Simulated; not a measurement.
# RhLa2In8, PBE: a self-consistent calculation at fixed positions

Program: an electronic-structure code (development build), plane waves with its own PAW datasets. The cell matches entry 4000241 of the Crystallography Open Database, at 1.009 times its volume per atom.

## Input

Lengths are in Å, energies in eV and positions fractional. Keys for the starting density, mixing and convergence are left out.

```yaml
crystal:
  lattice:
    - [4.711897, 0.0, 0.0]
    - [0.0, 4.711897, 0.0]
    - [0.0, 0.0, 12.380514]
  atoms:
    - { symbol: Rh, position: [0.0, 0.0, 0.0] }
    - { symbol: La, position: [0.0, 0.0, 0.30627] }
    - { symbol: La, position: [0.0, 0.0, 0.69373] }
    - { symbol: In, position: [0.5, 0.0, 0.5] }
    - { symbol: In, position: [0.0, 0.5, 0.5] }
    - { symbol: In, position: [0.5, 0.0, 0.11788] }
    - { symbol: In, position: [0.0, 0.5, 0.11788] }
    - { symbol: In, position: [0.5, 0.0, 0.88212] }
    - { symbol: In, position: [0.0, 0.5, 0.88212] }
    - { symbol: In, position: [0.5, 0.5, 0.30368] }
    - { symbol: In, position: [0.5, 0.5, 0.69632] }
kpoints:
  mp_grid: { grid: [4, 4, 2], shift: [0.5, 0.5, 0.0] }
magnetization:
  spin_polarized: false
scf:
  occupations: { method: fermi_dirac }
  lower_state_search: "off"
hamiltonian:
  pseudopotentials: { kind: paw }
  xc: pbe
basis:
  ecutwfc: 420
```

## Result

- Free energy: -63691.0751 eV per cell, -5790.0977 eV per atom (its zero depends on the PAW datasets)
- Energy extrapolated to zero smearing: -63690.9817 eV per cell
- Valence electrons: 143
- k-points at the start of the run: 6
- Spin: not polarised

Electrons near each atom are the smooth valence density's integral over a sphere (radii in Å: Rh 1.40, La 1.40, In 1.40). The spheres may overlap, only waves up to 11 Å⁻¹ are summed, and the values aren't ionic charges.

| Atom | Electrons |
|---|---|
| Rh 1 | 16.30 |
| La 2 | 8.29 |
| La 3 | 8.29 |
| In 4 | 11.44 |
| In 5 | 11.44 |
| In 6 | 11.51 |
| In 7 | 11.51 |
| In 8 | 11.51 |
| In 9 | 11.51 |
| In 10 | 11.46 |
| In 11 | 11.46 |

Long-wave Fourier components of the smooth valence density, as its integral over the cell times exp(-iG·r), in electrons:

| h k l | d, Å | Re | Im |
|---|---|---|---|
| 0 0 1 | 12.380 | 13.0 | 0.00 |
| 0 0 2 | 6.190 | 11.3 | 0.00 |
| 0 1 0 | 4.712 | 7.82 | 0.00 |
| 1 0 0 | 4.712 | 7.82 | 0.00 |
| 0 1 1 | 4.404 | 15.6 | 0.00 |
| 0 1 -1 | 4.404 | 15.6 | 0.00 |
| 1 0 1 | 4.404 | 15.6 | 0.00 |
| 1 0 -1 | 4.404 | 15.6 | 0.00 |
| 0 0 3 | 4.127 | -1.80 | 0.00 |
| 0 1 2 | 3.749 | 18.2 | 0.00 |
| 0 1 -2 | 3.749 | 18.2 | 0.00 |
| 1 0 2 | 3.749 | 18.2 | 0.00 |
| 1 0 -2 | 3.749 | 18.2 | 0.00 |
| 1 1 0 | 3.332 | -12.0 | 0.00 |

This state isn't known to be the ground state.
